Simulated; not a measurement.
# Ca3SiO, PBE: a self-consistent calculation at fixed positions

Program: an electronic-structure code (development build), plane waves with its own PAW datasets. The cell is a known structure type with other elements put in, then strained and with its atoms displaced. It was generated, and needn't be a real material.

## Input

Lengths are in Å, energies in eV and positions fractional. Keys for the starting density, mixing and convergence are left out.

```yaml
crystal:
  lattice:
    - [4.657509, -0.123595, -0.038767]
    - [-0.123595, 4.71943, -0.055194]
    - [-0.038767, -0.055194, 4.750416]
  atoms:
    - { symbol: Ca, position: [0.447279, 0.921697, 0.988824] }
    - { symbol: Ca, position: [0.958856, 0.522209, 0.992848] }
    - { symbol: Ca, position: [0.025561, 0.982781, 0.51212] }
    - { symbol: Si, position: [0.471127, 0.517969, 0.534466] }
    - { symbol: O, position: [0.994401, 0.009456, 0.986978] }
kpoints:
  mp_grid: { grid: [4, 4, 4], shift: [0.5, 0.5, 0.5] }
magnetization:
  spin_polarized: false
scf:
  occupations: { method: fermi_dirac }
  lower_state_search: "off"
hamiltonian:
  pseudopotentials: { kind: paw }
  xc: pbe
basis:
  ecutwfc: 420
```

## Result

- Free energy: -6657.8610 eV per cell, -1331.5722 eV per atom (its zero depends on the PAW datasets)
- Energy extrapolated to zero smearing: -6657.8607 eV per cell
- Valence electrons: 40
- k-points at the start of the run: 32
- Spin: not polarised

Electrons near each atom are the smooth valence density's integral over a sphere (radii in Å: Ca 1.40, Si 1.40, O 0.95). The spheres may overlap, only waves up to 11 Å⁻¹ are summed, and the values aren't ionic charges.

| Atom | Electrons |
|---|---|
| Ca 1 | 8.67 |
| Ca 2 | 8.58 |
| Ca 3 | 8.58 |
| Si 4 | 3.14 |
| O 5 | 5.69 |

Long-wave Fourier components of the smooth valence density, as its integral over the cell times exp(-iG·r), in electrons:

| h k l | d, Å | Re | Im |
|---|---|---|---|
| 0 0 1 | 4.749 | 10.4 | 2.50 |
| 0 1 0 | 4.713 | 9.49 | 5.42 |
| 1 0 0 | 4.652 | 10.4 | -2.03 |
| 1 -1 0 | 3.402 | 0.49 | -2.13 |
| 0 1 -1 | 3.386 | -0.11 | 1.97 |
| 1 0 -1 | 3.353 | 0.19 | 0.56 |
| 0 1 1 | 3.306 | -0.85 | 3.22 |
| 1 0 1 | 3.295 | 0.50 | 1.35 |
| 1 1 0 | 3.227 | 2.05 | -5.42 |
| 1 -1 1 | 2.772 | -11.4 | 0.68 |
| 1 -1 -1 | 2.760 | -11.4 | 0.03 |
| 1 1 -1 | 2.705 | -10.4 | -4.68 |
| 1 1 1 | 2.634 | -9.45 | -3.72 |
| 0 0 2 | 2.374 | 17.4 | 0.82 |

This state isn't known to be the ground state.
